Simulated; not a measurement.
# Cu4Si4Gd2, PBE +U: a self-consistent calculation at fixed positions

Program: an electronic-structure code (development build), plane waves with its own PAW datasets. The cell matches entry 1537732 of the Crystallography Open Database, at 0.971 times its volume per atom.

## Input

Lengths are in Å, energies in eV and positions fractional. Keys for the starting density, mixing and convergence are left out.

```yaml
crystal:
  lattice:
    - [-1.94164077, 1.94164077, 4.94717394]
    - [1.94164077, -1.94164077, 4.94717394]
    - [3.88328153, 3.88328153, -9.89434787]
  atoms:
    - { symbol: Cu, position: [0.75, 0.25, 0.25] }
    - { symbol: Cu, position: [0.75, 0.25, 0.75] }
    - { symbol: Cu, position: [0.25, 0.75, 0.25] }
    - { symbol: Cu, position: [0.25, 0.75, 0.75] }
    - { symbol: Si, position: [0.368, 0.368, 0.0] }
    - { symbol: Si, position: [0.368, 0.368, 0.5] }
    - { symbol: Si, position: [0.632, 0.632, 0.0] }
    - { symbol: Si, position: [0.632, 0.632, 0.5] }
    - { symbol: Gd, position: [0.0, 0.0, 0.0] }
    - { symbol: Gd, position: [0.0, 0.0, 0.5] }
kpoints:
  mp_grid: { grid: [5, 5, 4], shift: [0.0, 0.0, 0.5] }
magnetization:
  spin_polarized: true
scf:
  occupations: { method: fermi_dirac, width: 0.0128 }
hamiltonian:
  pseudopotentials: { kind: paw }
  xc: pbe
  hubbard:
    projectors: all-electron-ortho-atomic
    sites:
      - { species: Cu, l: d, u_eff: 1.26 }
      - { species: Gd, l: f, u_eff: 2.84 }
basis:
  ecutwfc: 420
```

## Result

- Free energy: -47712.2323 eV per cell, -4771.2232 eV per atom (its zero depends on the PAW datasets)
- Energy extrapolated to zero smearing: -47712.2312 eV per cell
- Valence electrons: 128
- k-points at the start of the run: 30
- Spin: collinear
- Total spin moment of the cell: about -14.1 μB

Electrons near each atom are the smooth valence density's integral over a sphere (radii in Å: Cu 1.40, Si 1.40, Gd 1.40). The spheres may overlap, only waves up to 11 Å⁻¹ are summed, and the values aren't ionic charges. The spin moments are the program's own, from other spheres that don't overlap.

| Atom | Electrons | Spin moment, μB |
|---|---|---|
| Cu 1 | 19.22 | 0.01 |
| Cu 2 | 19.22 | 0.01 |
| Cu 3 | 19.22 | 0.01 |
| Cu 4 | 19.22 | 0.01 |
| Si 5 | 3.78 | 0.02 |
| Si 6 | 3.78 | 0.02 |
| Si 7 | 3.78 | 0.02 |
| Si 8 | 3.78 | 0.02 |
| Gd 9 | 15.81 | -7.04 |
| Gd 10 | 15.81 | -7.04 |

Long-wave Fourier components of the smooth valence density, as its integral over the cell times exp(-iG·r), in electrons:

| h k l | d, Å | Re | Im |
|---|---|---|---|
| 1 1 -2 | 4.947 | -40.6 | 0.00 |
| 0 1 0 | 3.615 | 19.4 | 0.00 |
| 1 0 0 | 3.615 | 19.4 | 0.00 |
| 0 1 -2 | 3.615 | 19.4 | 0.00 |
| 1 0 -2 | 3.615 | 19.4 | 0.00 |
| 1 -1 0 | 2.746 | -33.6 | 0.00 |
| 0 0 2 | 2.746 | -33.6 | 0.00 |
| 1 2 -2 | 2.514 | 19.2 | 0.00 |
| 2 1 -2 | 2.514 | 19.2 | 0.00 |
| 1 2 -4 | 2.514 | 19.2 | 0.00 |
| 2 1 -4 | 2.514 | 19.2 | 0.00 |
| 2 2 -4 | 2.474 | 67.5 | 0.00 |
| 0 2 -2 | 2.401 | 67.9 | 0.00 |
| 2 0 -2 | 2.401 | 67.9 | 0.00 |

This state isn't known to be the ground state.
